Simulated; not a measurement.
# Cl2O2Sc2, r2SCAN: a self-consistent calculation at fixed positions

Program: an electronic-structure code (development build), plane waves with its own PAW datasets. The cell is a known structure type with other elements put in, at an estimated volume, with no exact symmetry. It was generated, and needn't be a real material.

## Input

Lengths are in Å, energies in eV and positions fractional. Keys for the starting density, mixing and convergence are left out.

```yaml
crystal:
  lattice:
    - [3.47302963, -0.03282581, 0.03017852]
    - [-0.0365592, 3.80360873, -0.0866901]
    - [0.07394859, -0.19073092, 8.54941801]
  atoms:
    - { symbol: Cl, position: [0.225892, 0.224443, 0.173051] }
    - { symbol: Cl, position: [0.753658, 0.733825, 0.828313] }
    - { symbol: O, position: [0.756801, 0.756652, 0.460233] }
    - { symbol: O, position: [0.209159, 0.254881, 0.525085] }
    - { symbol: Sc, position: [0.751541, 0.270279, 0.402291] }
    - { symbol: Sc, position: [0.253694, 0.786948, 0.610203] }
kpoints:
  mp_grid: { grid: [5, 5, 2], shift: [0.0, 0.5, 0.0] }
magnetization:
  spin_polarized: false
scf:
  occupations: { method: fermi_dirac }
  lower_state_search: "off"
hamiltonian:
  pseudopotentials: { kind: paw }
  xc: r2scan
basis:
  ecutwfc: 500
```

## Result

- Free energy: -7599.0685 eV per cell, -1266.5114 eV per atom (its zero depends on the PAW datasets)
- Energy extrapolated to zero smearing: -7599.0685 eV per cell
- Valence electrons: 48
- k-points at the start of the run: 26
- Spin: not polarised

Electrons near each atom are the smooth valence density's integral over a sphere (radii in Å: Cl 1.28, O 0.95, Sc 1.40). The spheres may overlap, only waves up to 11 Å⁻¹ are summed, and the values aren't ionic charges.

| Atom | Electrons |
|---|---|
| Cl 1 | 6.23 |
| Cl 2 | 6.23 |
| O 3 | 5.86 |
| O 4 | 5.88 |
| Sc 5 | 10.35 |
| Sc 6 | 9.91 |

Long-wave Fourier components of the smooth valence density, as its integral over the cell times exp(-iG·r), in electrons:

| h k l | d, Å | Re | Im |
|---|---|---|---|
| 0 0 1 | 8.542 | -21.1 | -0.02 |
| 0 0 2 | 4.271 | 8.19 | 0.60 |
| 0 1 0 | 3.800 | 1.06 | -0.12 |
| 0 1 -1 | 3.531 | 13.5 | 0.11 |
| 1 0 0 | 3.472 | 2.15 | 0.23 |
| 0 1 1 | 3.416 | -14.0 | 1.02 |
| 1 0 1 | 3.236 | 1.98 | -0.81 |
| 1 0 -1 | 3.198 | -4.05 | 0.06 |
| 0 1 -2 | 2.905 | -2.75 | 1.38 |
| 0 0 3 | 2.847 | -9.21 | -1.48 |
| 0 1 2 | 2.778 | 2.68 | -3.77 |
| 1 0 2 | 2.716 | -18.4 | 0.31 |
| 1 0 -2 | 2.672 | 19.8 | 1.08 |
| 1 -1 0 | 2.587 | 2.68 | -0.95 |

This state isn't known to be the ground state.
